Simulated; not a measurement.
# Li, a composed functional: a self-consistent calculation at fixed positions

Program: an electronic-structure code (development build), plane waves with its own PAW datasets. The system is an isolated atom, molecule or cluster in a periodic box.

## Input

Lengths are in Å, energies in eV and positions fractional. Keys for the starting density, mixing and convergence are left out.

```yaml
crystal:
  lattice:
    - [10.440777, 0.0, 0.0]
    - [0.0, 10.933345, 0.0]
    - [0.0, 0.0, 10.44392]
  atoms:
    - { symbol: Li, position: [0.532082, 0.842036, 0.164069] }
kpoints:
  mp_grid: { grid: [1, 1, 1], shift: [0.0, 0.0, 0.0] }
magnetization:
  spin_polarized: false
scf:
  occupations: { method: fermi_dirac, width: 0.0338 }
  lower_state_search: "off"
hamiltonian:
  pseudopotentials: { kind: paw }
  xc: { exchange: r2scan, correlation: pbe }
basis:
  ecutwfc: 500
```

## Result

- Free energy: -203.2616 eV per cell, -203.2616 eV per atom (its zero depends on the PAW datasets)
- Energy extrapolated to zero smearing: -203.2382 eV per cell
- Valence electrons: 3
- k-points at the start of the run: 1
- Spin: not polarised

Electrons near each atom are the smooth valence density's integral over a sphere (radii in Å: Li 1.40). The spheres may overlap, only waves up to 11 Å⁻¹ are summed, and the values aren't ionic charges.

| Atom | Electrons |
|---|---|
| Li 1 | 2.17 |

Long-wave Fourier components of the smooth valence density, as its integral over the cell times exp(-iG·r), in electrons:

| h k l | d, Å | Re | Im |
|---|---|---|---|
| 0 1 0 | 10.933 | 1.49 | 2.28 |
| 0 0 1 | 10.444 | 1.39 | -2.31 |
| 1 0 0 | 10.441 | -2.64 | 0.54 |
| 0 1 1 | 7.552 | 2.49 | -0.10 |
| 0 1 -1 | 7.552 | -1.09 | 2.24 |
| 1 1 0 | 7.551 | -1.76 | -1.77 |
| 1 -1 0 | 7.551 | -0.92 | 2.32 |
| 1 0 1 | 7.384 | -0.82 | 2.34 |
| 1 0 -1 | 7.384 | -1.67 | -1.83 |
| 1 1 1 | 6.119 | -2.26 | 0.55 |
| 1 1 -1 | 6.119 | 0.58 | -2.25 |
| 1 -1 1 | 6.119 | 1.42 | 1.85 |
| 1 -1 -1 | 6.119 | -2.30 | 0.38 |
| 0 2 0 | 5.467 | -0.90 | 2.05 |

This state isn't known to be the ground state.
